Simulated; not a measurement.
# S4Na6Pd2, r2SCAN: a self-consistent calculation at fixed positions

Program: an electronic-structure code (development build), plane waves with its own PAW datasets. The cell is a known structure type with other elements put in, then strained and with its atoms displaced. It was generated, and needn't be a real material.

## Input

Lengths are in Å, energies in eV and positions fractional. Keys for the starting density, mixing and convergence are left out.

```yaml
crystal:
  lattice:
    - [3.777935, 2.206611, 5.461414]
    - [-3.922237, 2.37197, 5.494904]
    - [0.071055, -4.32463, 5.377601]
  atoms:
    - { symbol: S, position: [0.095663, 0.189142, 0.150549] }
    - { symbol: S, position: [0.374617, 0.384046, 0.33685] }
    - { symbol: S, position: [0.849659, 0.91322, 0.888165] }
    - { symbol: S, position: [0.647584, 0.63722, 0.642651] }
    - { symbol: Na, position: [0.005377, 0.527474, 0.228986] }
    - { symbol: Na, position: [0.216587, 0.016173, 0.536385] }
    - { symbol: Na, position: [0.543292, 0.252092, 0.98347] }
    - { symbol: Na, position: [0.026108, 0.473908, 0.758295] }
    - { symbol: Na, position: [0.745187, 0.031542, 0.480431] }
    - { symbol: Na, position: [0.457167, 0.758526, 0.024553] }
    - { symbol: Pd, position: [0.977982, 0.970823, 0.03696] }
    - { symbol: Pd, position: [0.454043, 0.515337, 0.493827] }
kpoints:
  mp_grid: { grid: [3, 3, 3], shift: [0.0, 0.5, 0.0] }
magnetization:
  spin_polarized: false
scf:
  occupations: { method: fermi_dirac }
  lower_state_search: "off"
hamiltonian:
  pseudopotentials: { kind: paw }
  xc: r2scan
basis:
  ecutwfc: 500
```

## Result

- Free energy: -26533.9542 eV per cell, -2211.1629 eV per atom (its zero depends on the PAW datasets)
- Energy extrapolated to zero smearing: -26533.7729 eV per cell
- Valence electrons: 114
- k-points at the start of the run: 14
- Spin: not polarised

Electrons near each atom are the smooth valence density's integral over a sphere (radii in Å: S 1.32, Na 1.40, Pd 1.40). The spheres may overlap, only waves up to 11 Å⁻¹ are summed, and the values aren't ionic charges.

| Atom | Electrons |
|---|---|
| S 1 | 5.32 |
| S 2 | 5.70 |
| S 3 | 6.21 |
| S 4 | 5.26 |
| Na 5 | 8.40 |
| Na 6 | 8.25 |
| Na 7 | 8.36 |
| Na 8 | 8.28 |
| Na 9 | 8.26 |
| Na 10 | 8.27 |
| Pd 11 | 17.87 |
| Pd 12 | 17.52 |

Long-wave Fourier components of the smooth valence density, as its integral over the cell times exp(-iG·r), in electrons:

| h k l | d, Å | Re | Im |
|---|---|---|---|
| 0 1 0 | 6.310 | -0.79 | 0.51 |
| 1 0 0 | 6.080 | 2.94 | -2.05 |
| 0 0 1 | 6.061 | 2.20 | -5.07 |
| 1 1 1 | 5.443 | 4.12 | -0.93 |
| 1 1 0 | 5.214 | 18.9 | 9.38 |
| 1 0 1 | 5.158 | 15.6 | 3.74 |
| 0 1 1 | 5.078 | 16.1 | 1.77 |
| 0 1 -1 | 3.895 | 21.6 | 2.73 |
| 1 -1 0 | 3.847 | 22.7 | 9.44 |
| 1 0 -1 | 3.754 | 23.1 | 8.32 |
| 1 2 1 | 3.532 | 24.7 | 9.04 |
| 2 1 1 | 3.474 | 18.8 | 12.0 |
| 1 1 2 | 3.426 | 24.1 | 4.37 |
| 1 -1 1 | 3.303 | -3.07 | -6.41 |

This state isn't known to be the ground state.
